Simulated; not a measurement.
# Tl9Y9Mg9, LDA: a self-consistent calculation at fixed positions

Program: an electronic-structure code (development build), plane waves with its own PAW datasets. The cell is a slab in vacuum. It was generated, and needn't be a real material.

## Input

Lengths are in Å, energies in eV and positions fractional. Keys for the starting density, mixing and convergence are left out.

```yaml
crystal:
  lattice:
    - [7.678008, 0.0, 0.0]
    - [0.0929, -4.6458, 0.0]
    - [0.0, 0.0, 32.729645]
  atoms:
    - { symbol: Tl, position: [0.516602, 0.535602, 0.096432] }
    - { symbol: Tl, position: [0.031271, 0.655429, 0.29075] }
    - { symbol: Tl, position: [0.502267, 0.701911, 0.497253] }
    - { symbol: Tl, position: [0.061185, 0.50889, 0.169055] }
    - { symbol: Tl, position: [0.515214, 0.595145, 0.36231] }
    - { symbol: Tl, position: [0.950428, 0.758951, 0.562954] }
    - { symbol: "Y", position: [0.843816, 0.050133, 0.114153] }
    - { symbol: "Y", position: [0.270035, 0.099545, 0.308434] }
    - { symbol: "Y", position: [0.744384, 0.210102, 0.515685] }
    - { symbol: "Y", position: [0.466609, 0.023339, 0.022328] }
    - { symbol: "Y", position: [0.958494, 0.077822, 0.218815] }
    - { symbol: "Y", position: [0.440907, 0.172144, 0.423135] }
    - { symbol: "Y", position: [0.350098, 0.064332, 0.136557] }
    - { symbol: "Y", position: [0.810076, 0.127475, 0.340281] }
    - { symbol: "Y", position: [0.266888, 0.229841, 0.543982] }
    - { symbol: Tl, position: [0.036479, 0.966477, 0.022695] }
    - { symbol: Tl, position: [0.499276, 0.109096, 0.223387] }
    - { symbol: Tl, position: [0.021667, 0.201587, 0.424193] }
    - { symbol: Mg, position: [0.637901, 0.563388, 0.173699] }
    - { symbol: Mg, position: [0.132683, 0.678769, 0.373667] }
    - { symbol: Mg, position: [0.630044, 0.716757, 0.574497] }
    - { symbol: Mg, position: [0.834679, 0.520246, 0.027769] }
    - { symbol: Mg, position: [0.307069, 0.59106, 0.234377] }
    - { symbol: Mg, position: [0.7738, 0.707471, 0.433734] }
    - { symbol: Mg, position: [0.170444, 0.564201, 0.070942] }
    - { symbol: Mg, position: [0.638287, 0.627508, 0.275408] }
    - { symbol: Mg, position: [0.128859, 0.70513, 0.472495] }
kpoints:
  mp_grid: { grid: [3, 4, 1], shift: [0.5, 0.5, 0.0] }
magnetization:
  spin_polarized: false
scf:
  occupations: { method: fermi_dirac }
  lower_state_search: "off"
hamiltonian:
  pseudopotentials: { kind: paw }
  xc: lda
basis:
  ecutwfc: 420
```

## Result

- Free energy: -151146.4128 eV per cell, -5598.0153 eV per atom (its zero depends on the PAW datasets)
- Energy extrapolated to zero smearing: -151146.1420 eV per cell
- Valence electrons: 306
- k-points at the start of the run: 6
- Spin: not polarised

Electrons near each atom are the smooth valence density's integral over a sphere (radii in Å: Tl 1.40, Y 1.40, Mg 1.40). The spheres may overlap, only waves up to 11 Å⁻¹ are summed, and the values aren't ionic charges.

| Atom | Electrons |
|---|---|
| Tl 1 | 11.56 |
| Tl 2 | 11.57 |
| Tl 3 | 11.54 |
| Tl 4 | 11.53 |
| Tl 5 | 11.49 |
| Tl 6 | 11.43 |
| Y 7 | 8.74 |
| Y 8 | 8.85 |
| Y 9 | 8.87 |
| Y 10 | 8.69 |
| Y 11 | 8.87 |
| Y 12 | 8.81 |
| Y 13 | 8.86 |
| Y 14 | 8.77 |
| Y 15 | 8.70 |
| Tl 16 | 11.44 |
| Tl 17 | 11.51 |
| Tl 18 | 11.47 |
| Mg 19 | 8.98 |
| Mg 20 | 8.98 |
| Mg 21 | 9.04 |
| Mg 22 | 8.91 |
| Mg 23 | 9.08 |
| Mg 24 | 8.90 |
| Mg 25 | 8.99 |
| Mg 26 | 8.90 |
| Mg 27 | 8.91 |

Long-wave Fourier components of the smooth valence density, as the integral over the cell of the density times exp(-iG·r), in electrons:

| h k l | d, Å | Re | Im |
|---|---|---|---|
| 0 0 1 | 32.730 | -40.7 | -148 |
| 0 0 2 | 16.365 | 39.6 | -25.5 |
| 0 0 3 | 10.910 | -22.3 | -17.0 |
| 0 0 4 | 8.182 | 21.1 | -30.9 |
| 1 0 0 | 7.676 | 3.25 | -0.53 |
| 1 0 1 | 7.474 | -7.94 | -4.57 |
| 1 0 -1 | 7.474 | 11.6 | -8.35 |
| 1 0 2 | 6.950 | 12.3 | 14.1 |
| 1 0 -2 | 6.950 | 1.82 | 2.73 |
| 0 0 5 | 6.546 | 9.90 | -1.98 |
| 1 0 3 | 6.278 | 7.81 | -6.13 |
| 1 0 -3 | 6.278 | 18.7 | 1.34 |
| 1 0 4 | 5.598 | 5.30 | -4.25 |
| 1 0 -4 | 5.598 | -1.58 | 0.73 |

This state isn't known to be the ground state.
